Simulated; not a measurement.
# Eu2Te2Ge2, PBE: a self-consistent calculation at fixed positions

Program: an electronic-structure code (development build), plane waves with its own PAW datasets. The cell is a known structure type with other elements put in, at an estimated volume. It was generated, and needn't be a real material.

## Input

Lengths are in Å, energies in eV and positions fractional. Keys for the starting density, mixing and convergence are left out.

```yaml
crystal:
  lattice:
    - [4.13824548, 0.0, 0.0]
    - [0.0, 4.13824548, 0.0]
    - [0.0, 0.0, 9.08916973]
  atoms:
    - { symbol: Eu, position: [0.0, 0.5, 0.241], spin: 7.0 }
    - { symbol: Eu, position: [0.5, 0.0, 0.759], spin: -7.0 }
    - { symbol: Te, position: [0.0, 0.5, 0.62] }
    - { symbol: Te, position: [0.5, 0.0, 0.38] }
    - { symbol: Ge, position: [0.0, 0.0, 0.0] }
    - { symbol: Ge, position: [0.5, 0.5, 0.0] }
kpoints:
  mp_grid: { grid: [4, 4, 2], shift: [0.5, 0.5, 0.5] }
magnetization:
  spin_polarized: true
scf:
  occupations: { method: fermi_dirac, width: 0.0614 }
hamiltonian:
  pseudopotentials: { kind: paw }
  xc: pbe
basis:
  ecutwfc: 420
```

## Result

- Free energy: -40086.6975 eV per cell, -6681.1163 eV per atom (its zero depends on the PAW datasets)
- Energy extrapolated to zero smearing: -40086.6377 eV per cell
- Valence electrons: 94
- k-points at the start of the run: 3
- Spin: collinear
- Total spin moment of the cell: about 0.0 μB

Electrons near each atom are the smooth valence density's integral over a sphere (radii in Å: Eu 1.40, Te 1.40, Ge 1.40). The spheres may overlap, only waves up to 11 Å⁻¹ are summed, and the values aren't ionic charges. The spin moments are the program's own, from other spheres that don't overlap.

| Atom | Electrons | Spin moment, μB |
|---|---|---|
| Eu 1 | 14.86 | 6.53 |
| Eu 2 | 14.86 | -6.53 |
| Te 3 | 14.11 | 0.08 |
| Te 4 | 14.11 | -0.08 |
| Ge 5 | 12.80 | 0.00 |
| Ge 6 | 12.80 | 0.00 |

Long-wave Fourier components of the smooth valence density, as its integral over the cell times exp(-iG·r), in electrons:

| h k l | d, Å | Re | Im |
|---|---|---|---|
| 0 0 1 | 9.089 | 6.59 | 0.00 |
| 0 0 2 | 4.545 | -0.74 | 0.00 |
| 0 1 1 | 3.766 | 0.00 | 7.59 |
| 0 1 -1 | 3.766 | 0.00 | -7.59 |
| 1 0 1 | 3.766 | 0.00 | -7.59 |
| 1 0 -1 | 3.766 | 0.00 | 7.59 |
| 0 1 2 | 3.060 | 0.00 | 21.3 |
| 0 1 -2 | 3.060 | 0.00 | -21.3 |
| 1 0 2 | 3.060 | 0.00 | -21.3 |
| 1 0 -2 | 3.060 | 0.00 | 21.3 |
| 0 0 3 | 3.030 | 28.0 | 0.00 |
| 1 1 0 | 2.926 | -18.1 | 0.00 |
| 1 -1 0 | 2.926 | -18.1 | 0.00 |
| 1 1 1 | 2.785 | 30.2 | 0.00 |

This state isn't known to be the ground state.
